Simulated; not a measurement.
# F4Ni4O4H4, PBEsol: a self-consistent calculation at fixed positions

Program: an electronic-structure code (development build), plane waves with its own PAW datasets. The cell is a known structure type with other elements put in, then strained and with its atoms displaced. It was generated, and needn't be a real material.

## Input

Lengths are in Å, energies in eV and positions fractional. Keys for the starting density, mixing and convergence are left out.

```yaml
crystal:
  lattice:
    - [5.213356, -0.148137, 0.026096]
    - [-0.178178, 6.282237, -0.010014]
    - [-1.918756, 0.047834, 4.542019]
  atoms:
    - { symbol: F, position: [0.361977, 0.372359, 0.730082] }
    - { symbol: F, position: [0.132421, 0.859953, 0.253375] }
    - { symbol: F, position: [0.62258, 0.629007, 0.265133] }
    - { symbol: F, position: [0.873764, 0.12886, 0.759826] }
    - { symbol: Ni, position: [0.257354, 0.124035, 0.98066] }
    - { symbol: Ni, position: [0.245055, 0.621654, 0.024599] }
    - { symbol: Ni, position: [0.758716, 0.884367, 0.018407] }
    - { symbol: Ni, position: [0.756946, 0.372, 0.991431] }
    - { symbol: O, position: [0.166673, 0.372932, 0.189498] }
    - { symbol: O, position: [0.338747, 0.854809, 0.823515] }
    - { symbol: O, position: [0.845218, 0.632726, 0.810897] }
    - { symbol: O, position: [0.648341, 0.127961, 0.14943] }
    - { symbol: H, position: [0.210432, 0.38277, 0.392788] }
    - { symbol: H, position: [0.245831, 0.874756, 0.591455] }
    - { symbol: H, position: [0.79555, 0.625652, 0.614723] }
    - { symbol: H, position: [0.709469, 0.12634, 0.384488] }
kpoints:
  mp_grid: { grid: [4, 3, 4], shift: [0.5, 0.5, 0.5] }
magnetization:
  spin_polarized: false
scf:
  occupations: { method: fermi_dirac }
  lower_state_search: "off"
hamiltonian:
  pseudopotentials: { kind: paw }
  xc: pbesol
basis:
  ecutwfc: 420
```

## Result

- Free energy: -28722.6132 eV per cell, -1795.1633 eV per atom (its zero depends on the PAW datasets)
- Energy extrapolated to zero smearing: -28722.3741 eV per cell
- Valence electrons: 128
- k-points at the start of the run: 24
- Spin: not polarised

Electrons near each atom are the smooth valence density's integral over a sphere (radii in Å: F 0.96, Ni 1.38, O 0.95, H 0.66). The spheres may overlap, only waves up to 11 Å⁻¹ are summed, and the values aren't ionic charges.

| Atom | Electrons |
|---|---|
| F 1 | 6.70 |
| F 2 | 6.72 |
| F 3 | 6.70 |
| F 4 | 6.71 |
| Ni 5 | 18.04 |
| Ni 6 | 18.38 |
| Ni 7 | 18.05 |
| Ni 8 | 18.04 |
| O 9 | 5.89 |
| O 10 | 5.77 |
| O 11 | 5.91 |
| O 12 | 5.83 |
| H 13 | 1.14 |
| H 14 | 0.84 |
| H 15 | 1.25 |
| H 16 | 0.80 |

Long-wave Fourier components of the smooth valence density, as its integral over the cell times exp(-iG·r), in electrons:

| h k l | d, Å | Re | Im |
|---|---|---|---|
| 0 1 0 | 6.275 | -0.11 | -0.17 |
| 1 0 0 | 4.807 | 1.24 | -1.12 |
| 0 0 1 | 4.552 | 68.1 | -1.04 |
| 1 0 -1 | 4.210 | 1.70 | 0.39 |
| 1 -1 0 | 3.919 | 1.93 | 0.71 |
| 1 1 0 | 3.721 | 3.79 | 2.85 |
| 0 1 -1 | 3.689 | -5.25 | -3.05 |
| 0 1 1 | 3.679 | 10.4 | -0.30 |
| 1 -1 -1 | 3.570 | -9.92 | -0.51 |
| 1 1 -1 | 3.427 | -5.69 | 3.28 |
| 0 2 0 | 3.137 | -1.76 | -0.26 |
| 1 0 1 | 2.810 | 0.76 | 1.74 |
| 1 -2 0 | 2.694 | 20.9 | -0.53 |
| 1 -1 1 | 2.597 | -2.79 | 1.48 |

This state isn't known to be the ground state.
